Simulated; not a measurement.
# Zn2Ag2Br2O2, r2SCAN: a self-consistent calculation at fixed positions

Program: an electronic-structure code (development build), plane waves with its own PAW datasets. The cell is a known structure type with other elements put in, then strained and with its atoms displaced. It was generated, and needn't be a real material.

## Input

Lengths are in Å, energies in eV and positions fractional. Keys for the starting density, mixing and convergence are left out.

```yaml
crystal:
  lattice:
    - [3.690466, 0.001114, -0.016893]
    - [0.001114, 3.719409, 0.001738]
    - [-0.046974, 0.004834, 10.375701]
  atoms:
    - { symbol: Zn, position: [0.235036, 0.237677, 0.894159] }
    - { symbol: Zn, position: [0.757277, 0.730803, 0.103279] }
    - { symbol: Ag, position: [0.237912, 0.222487, 0.339837] }
    - { symbol: Ag, position: [0.732988, 0.709208, 0.65769] }
    - { symbol: Br, position: [0.253136, 0.255392, 0.605589] }
    - { symbol: Br, position: [0.742914, 0.71972, 0.403466] }
    - { symbol: O, position: [0.794561, 0.269912, 0.996565] }
    - { symbol: O, position: [0.231477, 0.765008, 0.998739] }
kpoints:
  mp_grid: { grid: [5, 5, 2], shift: [0.0, 0.0, 0.0] }
magnetization:
  spin_polarized: false
scf:
  occupations: { method: fermi_dirac, width: 0.1426 }
  lower_state_search: "off"
hamiltonian:
  pseudopotentials: { kind: paw }
  xc: r2scan
basis:
  ecutwfc: 500
```

## Result

- Free energy: -28579.1853 eV per cell, -3572.3982 eV per atom (its zero depends on the PAW datasets)
- Energy extrapolated to zero smearing: -28579.1119 eV per cell
- Valence electrons: 88
- k-points at the start of the run: 26
- Spin: not polarised

Electrons near each atom are the smooth valence density's integral over a sphere (radii in Å: Zn 1.40, Ag 1.40, Br 1.40, O 0.95). The spheres may overlap, only waves up to 11 Å⁻¹ are summed, and the values aren't ionic charges.

| Atom | Electrons |
|---|---|
| Zn 1 | 11.22 |
| Zn 2 | 11.11 |
| Ag 3 | 18.00 |
| Ag 4 | 18.07 |
| Br 5 | 6.29 |
| Br 6 | 6.27 |
| O 7 | 5.57 |
| O 8 | 5.56 |

Long-wave Fourier components of the smooth valence density, as its integral over the cell times exp(-iG·r), in electrons:

| h k l | d, Å | Re | Im |
|---|---|---|---|
| 0 0 1 | 10.375 | -0.08 | 0.46 |
| 0 0 2 | 5.188 | 6.10 | 0.04 |
| 0 1 0 | 3.719 | -2.61 | -0.35 |
| 1 0 0 | 3.690 | 2.54 | -0.17 |
| 0 1 1 | 3.502 | -6.70 | -3.65 |
| 0 1 -1 | 3.500 | 8.42 | 3.56 |
| 1 0 -1 | 3.487 | 11.4 | 1.46 |
| 1 0 1 | 3.467 | -4.75 | -2.10 |
| 0 0 3 | 3.458 | 32.6 | 0.70 |
| 0 1 2 | 3.024 | 33.3 | 7.13 |
| 0 1 -2 | 3.021 | -33.6 | -5.09 |
| 1 0 -2 | 3.020 | -31.5 | -1.69 |
| 1 0 2 | 2.994 | 35.6 | 3.31 |
| 1 1 0 | 2.620 | -33.5 | -10.7 |

This state isn't known to be the ground state.
